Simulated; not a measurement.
# O7Li2Dy2Yb, r2SCAN: a self-consistent calculation at fixed positions

Program: an electronic-structure code (development build), plane waves with its own PAW datasets. The cell is a known structure type with other elements put in, at an estimated volume. It was generated, and needn't be a real material.

## Input

Lengths are in Å, energies in eV and positions fractional. Keys for the starting density, mixing and convergence are left out.

```yaml
crystal:
  lattice:
    - [0.0, 4.044622, 0.0]
    - [4.044622, 0.0, 0.0]
    - [2.022311, 2.022311, -9.835387]
  atoms:
    - { symbol: O, position: [0.288, 0.288, 0.424] }
    - { symbol: O, position: [0.712, 0.712, 0.576] }
    - { symbol: O, position: [0.5, 0.5, 0.0] }
    - { symbol: Li, position: [0.75, 0.25, 0.5] }
    - { symbol: Li, position: [0.25, 0.75, 0.5] }
    - { symbol: O, position: [0.598, 0.098, 0.804] }
    - { symbol: O, position: [0.098, 0.598, 0.804] }
    - { symbol: O, position: [0.402, 0.902, 0.196] }
    - { symbol: O, position: [0.902, 0.402, 0.196] }
    - { symbol: Dy, position: [0.3872, 0.3872, 0.2256] }
    - { symbol: Dy, position: [0.6128, 0.6128, 0.7744] }
    - { symbol: Yb, position: [0.0, 0.0, 0.0] }
kpoints:
  mp_grid: { grid: [5, 5, 2], shift: [0.5, 0.5, 0.5] }
magnetization:
  spin_polarized: false
scf:
  occupations: { method: fermi_dirac }
hamiltonian:
  pseudopotentials: { kind: paw }
  xc: r2scan
basis:
  ecutwfc: 500
```

## Result

- Free energy: -39432.4575 eV per cell, -3286.0381 eV per atom (its zero depends on the PAW datasets)
- Energy extrapolated to zero smearing: -39432.2292 eV per cell
- Valence electrons: 112
- k-points at the start of the run: 25 (the crystal's symmetry wasn't imposed)
- Spin: not polarised

Electrons near each atom are the smooth valence density's integral over a sphere (radii in Å: O 0.95, Li 1.40, Dy 1.40, Yb 1.40). The spheres may overlap, only waves up to 11 Å⁻¹ are summed, and the values aren't ionic charges.

| Atom | Electrons |
|---|---|
| O 1 | 5.69 |
| O 2 | 5.69 |
| O 3 | 5.61 |
| Li 4 | 2.84 |
| Li 5 | 2.84 |
| O 6 | 5.71 |
| O 7 | 5.71 |
| O 8 | 5.71 |
| O 9 | 5.71 |
| Dy 10 | 18.74 |
| Dy 11 | 18.74 |
| Yb 12 | 21.67 |

Long-wave Fourier components of the smooth valence density, as its integral over the cell times exp(-iG·r), in electrons:

| h k l | d, Å | Re | Im |
|---|---|---|---|
| 0 0 1 | 9.835 | 26.2 | 0.00 |
| 0 0 2 | 4.918 | -11.4 | 0.00 |
| 0 1 0 | 3.962 | -11.4 | 0.00 |
| 0 1 1 | 3.962 | -11.4 | 0.00 |
| 1 0 0 | 3.962 | -11.4 | 0.00 |
| 1 0 1 | 3.962 | -11.4 | 0.00 |
| 0 1 2 | 3.442 | 33.6 | 0.01 |
| 0 1 -1 | 3.442 | 33.6 | 0.01 |
| 1 0 2 | 3.442 | 33.6 | 0.00 |
| 1 0 -1 | 3.442 | 33.6 | 0.00 |
| 0 0 3 | 3.279 | -11.4 | 0.00 |
| 1 1 1 | 2.860 | 32.1 | 0.00 |
| 1 -1 0 | 2.860 | 32.1 | 0.00 |
| 0 1 3 | 2.820 | 25.2 | 0.00 |

This state isn't known to be the ground state.
